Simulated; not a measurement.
# KAs4O6Br, a composed functional: a self-consistent calculation at fixed positions

Program: an electronic-structure code (development build), plane waves with its own PAW datasets. The cell is a slab in vacuum. It was generated, and needn't be a real material.

## Input

Lengths are in Å, energies in eV and positions fractional. Keys for the starting density, mixing and convergence are left out.

```yaml
crystal:
  lattice:
    - [5.107243, 0.0, 0.0]
    - [-2.598959, 4.49927, 0.0]
    - [0.0, 0.0, 19.83158]
  atoms:
    - { symbol: K, position: [0.008252, 0.006414, 0.264294] }
    - { symbol: As, position: [0.347571, 0.655834, 0.132112] }
    - { symbol: As, position: [0.634527, 0.329667, 0.133395] }
    - { symbol: As, position: [0.386475, 0.696318, 0.388382] }
    - { symbol: As, position: [0.671923, 0.391513, 0.392021] }
    - { symbol: O, position: [0.530833, 0.041835, 0.182227] }
    - { symbol: O, position: [0.530959, 0.492412, 0.182755] }
    - { symbol: O, position: [0.032598, 0.543001, 0.177698] }
    - { symbol: O, position: [0.080469, 0.544721, 0.343083] }
    - { symbol: O, position: [0.525041, 0.522338, 0.343555] }
    - { symbol: O, position: [0.53125, 0.026496, 0.344527] }
    - { symbol: Br, position: [0.026549, 0.028185, 0.045999] }
kpoints:
  mp_grid: { grid: [4, 4, 1], shift: [0.5, 0.0, 0.0] }
magnetization:
  spin_polarized: false
scf:
  occupations: { method: fermi_dirac }
  lower_state_search: "off"
hamiltonian:
  pseudopotentials: { kind: paw }
  xc: { exchange: rpw86, correlation: pbe }
basis:
  ecutwfc: 420
```

## Result

- Free energy: -27361.1406 eV per cell, -2280.0951 eV per atom (its zero depends on the PAW datasets)
- Energy extrapolated to zero smearing: -27361.0724 eV per cell
- Valence electrons: 112
- k-points at the start of the run: 8
- Spin: not polarised

Electrons near each atom are the smooth valence density's integral over a sphere (radii in Å: K 1.40, As 1.40, O 0.95, Br 1.40). The spheres may overlap, only waves up to 11 Å⁻¹ are summed, and the values aren't ionic charges.

| Atom | Electrons |
|---|---|
| K 1 | 7.81 |
| As 2 | 15.00 |
| As 3 | 16.32 |
| As 4 | 16.43 |
| As 5 | 15.34 |
| O 6 | 5.87 |
| O 7 | 6.05 |
| O 8 | 5.84 |
| O 9 | 5.85 |
| O 10 | 6.14 |
| O 11 | 5.80 |
| Br 12 | 5.95 |

Long-wave Fourier components of the smooth valence density, as its integral over the cell times exp(-iG·r), in electrons:

| h k l | d, Å | Re | Im |
|---|---|---|---|
| 0 0 1 | 19.832 | 0.65 | -82.6 |
| 0 0 2 | 9.916 | -18.2 | 0.29 |
| 0 0 3 | 6.611 | -2.59 | -35.3 |
| 0 0 4 | 4.958 | -52.8 | 11.6 |
| 0 1 0 | 4.499 | -25.0 | 3.23 |
| 1 -1 0 | 4.461 | -14.5 | -1.47 |
| 1 0 0 | 4.422 | -29.3 | 1.04 |
| 0 1 1 | 4.388 | 8.75 | 13.9 |
| 0 1 -1 | 4.388 | 3.82 | -23.3 |
| 1 -1 1 | 4.352 | 2.80 | 10.9 |
| 1 -1 -1 | 4.352 | 5.09 | -12.7 |
| 1 0 1 | 4.316 | 7.14 | 19.1 |
| 1 0 -1 | 4.316 | 5.66 | -24.6 |
| 0 1 2 | 4.097 | -4.85 | -2.57 |

This state isn't known to be the ground state.
